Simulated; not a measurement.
# Bi2Ba2Ag2SrCd2Sb2, a composed functional: a self-consistent calculation at fixed positions

Program: an electronic-structure code (development build), plane waves with its own PAW datasets. The cell is a stack of two films. It was generated, and needn't be a real material.

## Input

Lengths are in Å, energies in eV and positions fractional. Keys for the starting density, mixing and convergence are left out.

```yaml
crystal:
  lattice:
    - [8.469985, -0.369056, -0.085607]
    - [-0.210149, 4.770783, -0.045497]
    - [-0.092974, -0.086775, 9.582457]
  atoms:
    - { symbol: Bi, position: [0.412068, 0.379815, 0.421627] }
    - { symbol: Bi, position: [0.922433, 0.357235, 0.112252] }
    - { symbol: Ba, position: [0.943181, 0.410243, 0.432943] }
    - { symbol: Ba, position: [0.414423, 0.395106, 0.094621] }
    - { symbol: Ag, position: [0.681804, 0.887723, 0.250261] }
    - { symbol: Ag, position: [0.178862, 0.874278, 0.264211] }
    - { symbol: Sr, position: [0.518172, 0.423649, 0.731819] }
    - { symbol: Cd, position: [0.143717, 0.915087, 0.848988] }
    - { symbol: Cd, position: [0.876215, 0.883729, 0.605732] }
    - { symbol: Sb, position: [0.766883, 0.942913, 0.880172] }
    - { symbol: Sb, position: [0.241377, 0.93891, 0.588321] }
kpoints:
  mp_grid: { grid: [2, 4, 2], shift: [0.5, 0.0, 0.0] }
magnetization:
  spin_polarized: false
scf:
  occupations: { method: fermi_dirac, width: 0.0578 }
  lower_state_search: "off"
hamiltonian:
  pseudopotentials: { kind: paw }
  xc: { exchange: r2scan, correlation: pbesol }
basis:
  ecutwfc: 500
```

## Result

- Free energy: -85158.2676 eV per cell, -7741.6607 eV per atom (its zero depends on the PAW datasets)
- Energy extrapolated to zero smearing: -85158.2457 eV per cell
- Valence electrons: 168
- k-points at the start of the run: 8
- Spin: not polarised

Electrons near each atom are the smooth valence density's integral over a sphere (radii in Å: Bi 1.40, Ba 1.40, Ag 1.40, Sr 1.40, Cd 1.40, Sb 1.40). The spheres may overlap, only waves up to 11 Å⁻¹ are summed, and the values aren't ionic charges.

| Atom | Electrons |
|---|---|
| Bi 1 | 12.90 |
| Bi 2 | 12.77 |
| Ba 3 | 7.46 |
| Ba 4 | 7.37 |
| Ag 5 | 17.90 |
| Ag 6 | 17.93 |
| Sr 7 | 8.01 |
| Cd 8 | 18.67 |
| Cd 9 | 18.83 |
| Sb 10 | 13.06 |
| Sb 11 | 13.15 |

Long-wave Fourier components of the smooth valence density, as its integral over the cell times exp(-iG·r), in electrons:

| h k l | d, Å | Re | Im |
|---|---|---|---|
| 0 0 1 | 9.580 | -10.7 | -7.14 |
| 1 0 0 | 8.444 | 20.1 | -2.58 |
| 1 0 -1 | 6.402 | 2.99 | -0.21 |
| 1 0 1 | 6.269 | 4.26 | 17.3 |
| 0 0 2 | 4.790 | -19.3 | -0.56 |
| 0 1 0 | 4.756 | 41.2 | 23.3 |
| 1 -1 0 | 4.309 | 24.9 | -16.5 |
| 0 1 -1 | 4.294 | 6.10 | -20.9 |
| 0 1 1 | 4.227 | -6.87 | 10.6 |
| 2 0 0 | 4.222 | -21.8 | 3.22 |
| 1 0 -2 | 4.204 | -5.58 | 6.51 |
| 1 0 2 | 4.129 | 13.7 | -7.55 |
| 1 1 0 | 3.997 | 23.2 | 14.8 |
| 1 -1 1 | 3.941 | 4.35 | 30.1 |

This state isn't known to be the ground state.
